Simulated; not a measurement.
# Sn2Se8Cu4Ce2, a composed functional: a self-consistent calculation at fixed positions

Program: an electronic-structure code (development build), plane waves with its own PAW datasets. The cell is a known structure type with other elements put in, at an estimated volume. It was generated, and needn't be a real material.

## Input

Lengths are in Å, energies in eV and positions fractional. Keys for the starting density, mixing and convergence are left out.

```yaml
crystal:
  lattice:
    - [-10.852359, 0.0, 0.0]
    - [0.0, -5.469194, 3.288653]
    - [0.0, 5.469194, 3.288653]
  atoms:
    - { symbol: Sn, position: [0.75, 0.43886, 0.73406] }
    - { symbol: Sn, position: [0.25, 0.73406, 0.43886] }
    - { symbol: Se, position: [0.75, 0.10935, 0.32845] }
    - { symbol: Se, position: [0.25, 0.32845, 0.10935] }
    - { symbol: Se, position: [0.75, 0.80437, 0.68683] }
    - { symbol: Se, position: [0.25, 0.68683, 0.80437] }
    - { symbol: Se, position: [0.92831, 0.48902, 0.99398] }
    - { symbol: Se, position: [0.07169, 0.99398, 0.48902] }
    - { symbol: Se, position: [0.57169, 0.48902, 0.99398] }
    - { symbol: Se, position: [0.42831, 0.99398, 0.48902] }
    - { symbol: Cu, position: [0.87149, 0.80095, 0.37145] }
    - { symbol: Cu, position: [0.12851, 0.37145, 0.80095] }
    - { symbol: Cu, position: [0.62851, 0.80095, 0.37145] }
    - { symbol: Cu, position: [0.37149, 0.37145, 0.80095] }
    - { symbol: Ce, position: [0.0, 0.99921, 0.99921] }
    - { symbol: Ce, position: [0.5, 0.99921, 0.99921] }
kpoints:
  mp_grid: { grid: [2, 3, 3], shift: [0.5, 0.5, 0.5] }
magnetization:
  spin_polarized: false
scf:
  occupations: { method: cold, width: 0.0263 }
  lower_state_search: "off"
hamiltonian:
  pseudopotentials: { kind: paw }
  xc:
    exchange: { pbe: { weight: 1.0, kappa: 0.93, mu: 0.2253 } }
    correlation: pbe
basis:
  ecutwfc: 420
```

## Result

- Free energy: -95544.8851 eV per cell, -5971.5553 eV per atom (its zero depends on the PAW datasets)
- Energy extrapolated to zero smearing: -95544.8830 eV per cell
- Valence electrons: 256
- k-points at the start of the run: 4
- Spin: not polarised

Electrons near each atom are the smooth valence density's integral over a sphere (radii in Å: Sn 1.40, Se 1.40, Cu 1.40, Ce 1.40). The spheres may overlap, only waves up to 11 Å⁻¹ are summed, and the values aren't ionic charges.

| Atom | Electrons |
|---|---|
| Sn 1 | 12.54 |
| Sn 2 | 12.54 |
| Se 3 | 15.18 |
| Se 4 | 15.18 |
| Se 5 | 15.20 |
| Se 6 | 15.20 |
| Se 7 | 15.20 |
| Se 8 | 15.20 |
| Se 9 | 15.20 |
| Se 10 | 15.20 |
| Cu 11 | 18.70 |
| Cu 12 | 18.70 |
| Cu 13 | 18.70 |
| Cu 14 | 18.70 |
| Ce 15 | 9.21 |
| Ce 16 | 9.21 |

Long-wave Fourier components of the smooth valence density, as its integral over the cell times exp(-iG·r), in electrons:

| h k l | d, Å | Re | Im |
|---|---|---|---|
| 0 0 1 | 5.637 | -3.97 | 19.2 |
| 0 1 0 | 5.637 | -3.97 | 19.2 |
| 0 1 -1 | 5.469 | -82.1 | 0.00 |
| 2 0 0 | 5.426 | -30.3 | 0.00 |
| 1 0 1 | 5.002 | 28.5 | -18.8 |
| 1 0 -1 | 5.002 | -28.5 | -18.8 |
| 1 1 0 | 5.002 | -28.5 | 18.8 |
| 1 -1 0 | 5.002 | 28.5 | 18.8 |
| 1 1 -1 | 4.884 | -7.64 | 0.00 |
| 1 -1 1 | 4.884 | 7.64 | 0.00 |
| 2 0 1 | 3.909 | 20.6 | -11.1 |
| 2 0 -1 | 3.909 | 20.6 | 11.1 |
| 2 1 0 | 3.909 | 20.6 | -11.1 |
| 2 -1 0 | 3.909 | 20.6 | 11.1 |

This state isn't known to be the ground state.
